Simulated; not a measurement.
# Cr2Ce2S4O2, PBE: a self-consistent calculation at fixed positions

Program: an electronic-structure code (development build), plane waves with its own PAW datasets. The cell is disordered. It was generated, and needn't be a real material.

## Input

Lengths are in Å, energies in eV and positions fractional. Keys for the starting density, mixing and convergence are left out.

```yaml
crystal:
  lattice:
    - [5.041768, 0.675787, 0.596123]
    - [1.204258, 5.242382, 1.327189]
    - [-0.465353, -0.319237, 6.622682]
  atoms:
    - { symbol: Cr, position: [0.337739, 0.17695, 0.43246] }
    - { symbol: Cr, position: [0.497253, 0.724575, 0.845573] }
    - { symbol: Ce, position: [0.923928, 0.934914, 0.620797] }
    - { symbol: Ce, position: [0.064281, 0.157985, 0.042481] }
    - { symbol: S, position: [0.67322, 0.891368, 0.11431] }
    - { symbol: S, position: [0.339681, 0.414778, 0.709815] }
    - { symbol: O, position: [0.228069, 0.607189, 0.390757] }
    - { symbol: O, position: [0.893693, 0.535548, 0.280745] }
    - { symbol: S, position: [0.556604, 0.454117, 0.217981] }
    - { symbol: S, position: [0.863933, 0.451139, 0.643667] }
kpoints:
  mp_grid: { grid: [4, 4, 3], shift: [0.0, 0.0, 0.5] }
magnetization:
  spin_polarized: false
scf:
  occupations: { method: fermi_dirac }
  lower_state_search: "off"
hamiltonian:
  pseudopotentials: { kind: paw }
  xc: pbe
basis:
  ecutwfc: 420
```

## Result

- Free energy: -24645.2306 eV per cell, -2464.5231 eV per atom (its zero depends on the PAW datasets)
- Energy extrapolated to zero smearing: -24644.9383 eV per cell
- Valence electrons: 88
- k-points at the start of the run: 26
- Spin: not polarised

Electrons near each atom are the smooth valence density's integral over a sphere (radii in Å: Cr 1.40, Ce 1.40, S 1.32, O 0.95). The spheres may overlap, only waves up to 11 Å⁻¹ are summed, and the values aren't ionic charges.

| Atom | Electrons |
|---|---|
| Cr 1 | 13.22 |
| Cr 2 | 13.27 |
| Ce 3 | 9.43 |
| Ce 4 | 9.38 |
| S 5 | 5.33 |
| S 6 | 5.39 |
| O 7 | 5.51 |
| O 8 | 5.48 |
| S 9 | 5.37 |
| S 10 | 5.43 |

Long-wave Fourier components of the smooth valence density, as its integral over the cell times exp(-iG·r), in electrons:

| h k l | d, Å | Re | Im |
|---|---|---|---|
| 0 0 1 | 6.538 | -7.12 | 0.89 |
| 0 1 0 | 5.074 | -2.79 | -0.05 |
| 1 0 0 | 4.763 | -4.20 | -6.75 |
| 0 1 1 | 4.400 | -8.15 | 10.6 |
| 1 1 0 | 4.358 | -6.63 | -7.85 |
| 1 0 -1 | 3.900 | -1.30 | 12.7 |
| 1 1 1 | 3.858 | 11.5 | -8.41 |
| 1 0 1 | 3.802 | -5.90 | 4.45 |
| 0 1 -1 | 3.706 | 11.6 | 4.84 |
| 1 1 -1 | 3.432 | 1.98 | -24.1 |
| 0 0 2 | 3.269 | -1.15 | 6.53 |
| 0 1 2 | 2.998 | 8.37 | -16.5 |
| 1 -1 0 | 2.973 | 11.0 | 4.44 |
| 1 -1 -1 | 2.837 | 12.3 | 10.4 |

This state isn't known to be the ground state.
